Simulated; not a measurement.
# Ge2O8Cd2Li4, PBE: a self-consistent calculation at fixed positions

Program: an electronic-structure code (development build), plane waves with its own PAW datasets. The cell is strained, with displaced atoms. It was generated, and needn't be a real material.

## Input

Lengths are in Å, energies in eV and positions fractional. Keys for the starting density, mixing and convergence are left out.

```yaml
crystal:
  lattice:
    - [6.817326, 0.030294, 0.007456]
    - [0.024956, 5.758015, 0.021]
    - [0.005761, 0.019695, 5.237222]
  atoms:
    - { symbol: Ge, position: [0.483884, 0.219647, 0.993041] }
    - { symbol: Ge, position: [0.99287, 0.819265, 0.510935] }
    - { symbol: O, position: [0.487861, 0.19743, 0.396916] }
    - { symbol: O, position: [0.002993, 0.792859, 0.85842] }
    - { symbol: O, position: [0.267626, 0.358102, 0.872002] }
    - { symbol: O, position: [0.217588, 0.632745, 0.368641] }
    - { symbol: O, position: [0.724529, 0.338054, 0.850692] }
    - { symbol: O, position: [0.777462, 0.633854, 0.39849] }
    - { symbol: Cd, position: [0.004935, 0.199263, 0.04518] }
    - { symbol: Cd, position: [0.497574, 0.834184, 0.47988] }
    - { symbol: Li, position: [0.251336, 0.353765, 0.520788] }
    - { symbol: Li, position: [0.247211, 0.659665, 0.00933] }
    - { symbol: Li, position: [0.74808, 0.356362, 0.492061] }
    - { symbol: Li, position: [0.756766, 0.672777, 0.970106] }
    - { symbol: O, position: [0.986088, 0.144003, 0.444814] }
    - { symbol: O, position: [0.519089, 0.831974, 0.944867] }
kpoints:
  mp_grid: { grid: [3, 3, 4], shift: [0.5, 0.5, 0.0] }
magnetization:
  spin_polarized: false
scf:
  occupations: { method: gaussian, width: 0.0137 }
  lower_state_search: "off"
hamiltonian:
  pseudopotentials: { kind: paw }
  xc: pbe
basis:
  ecutwfc: 420
```

## Result

- Free energy: -30461.8786 eV per cell, -1903.8674 eV per atom (its zero depends on the PAW datasets)
- Energy extrapolated to zero smearing: -30461.8786 eV per cell
- Valence electrons: 128
- k-points at the start of the run: 19
- Spin: not polarised

Electrons near each atom are the smooth valence density's integral over a sphere (radii in Å: Ge 1.40, O 0.95, Cd 1.40, Li 1.40). The spheres may overlap, only waves up to 11 Å⁻¹ are summed, and the values aren't ionic charges.

| Atom | Electrons |
|---|---|
| Ge 1 | 13.29 |
| Ge 2 | 13.63 |
| O 3 | 5.57 |
| O 4 | 5.65 |
| O 5 | 5.71 |
| O 6 | 5.62 |
| O 7 | 5.60 |
| O 8 | 5.65 |
| Cd 9 | 18.68 |
| Cd 10 | 18.65 |
| Li 11 | 4.00 |
| Li 12 | 3.69 |
| Li 13 | 4.26 |
| Li 14 | 3.59 |
| O 15 | 5.62 |
| O 16 | 5.50 |

Long-wave Fourier components of the smooth valence density, as the integral over the cell of the density times exp(-iG·r), in electrons:

| h k l | d, Å | Re | Im |
|---|---|---|---|
| 1 0 0 | 6.817 | 0.74 | -0.86 |
| 0 1 0 | 5.758 | 11.8 | -2.14 |
| 0 0 1 | 5.237 | -2.63 | -3.06 |
| 1 1 0 | 4.418 | -2.83 | -3.19 |
| 1 -1 0 | 4.380 | 1.33 | 4.94 |
| 1 0 1 | 4.157 | 2.94 | -3.50 |
| 1 0 -1 | 4.149 | 6.31 | -1.83 |
| 0 1 1 | 3.889 | -5.76 | -38.6 |
| 0 1 -1 | 3.860 | -3.82 | -34.0 |
| 2 0 0 | 3.409 | 41.5 | 2.04 |
| 1 1 1 | 3.389 | -4.61 | 0.41 |
| 1 -1 -1 | 3.367 | -2.20 | 0.28 |
| 1 1 -1 | 3.365 | 9.28 | -1.33 |
| 1 -1 1 | 3.353 | 12.4 | 4.27 |

This state isn't known to be the ground state.
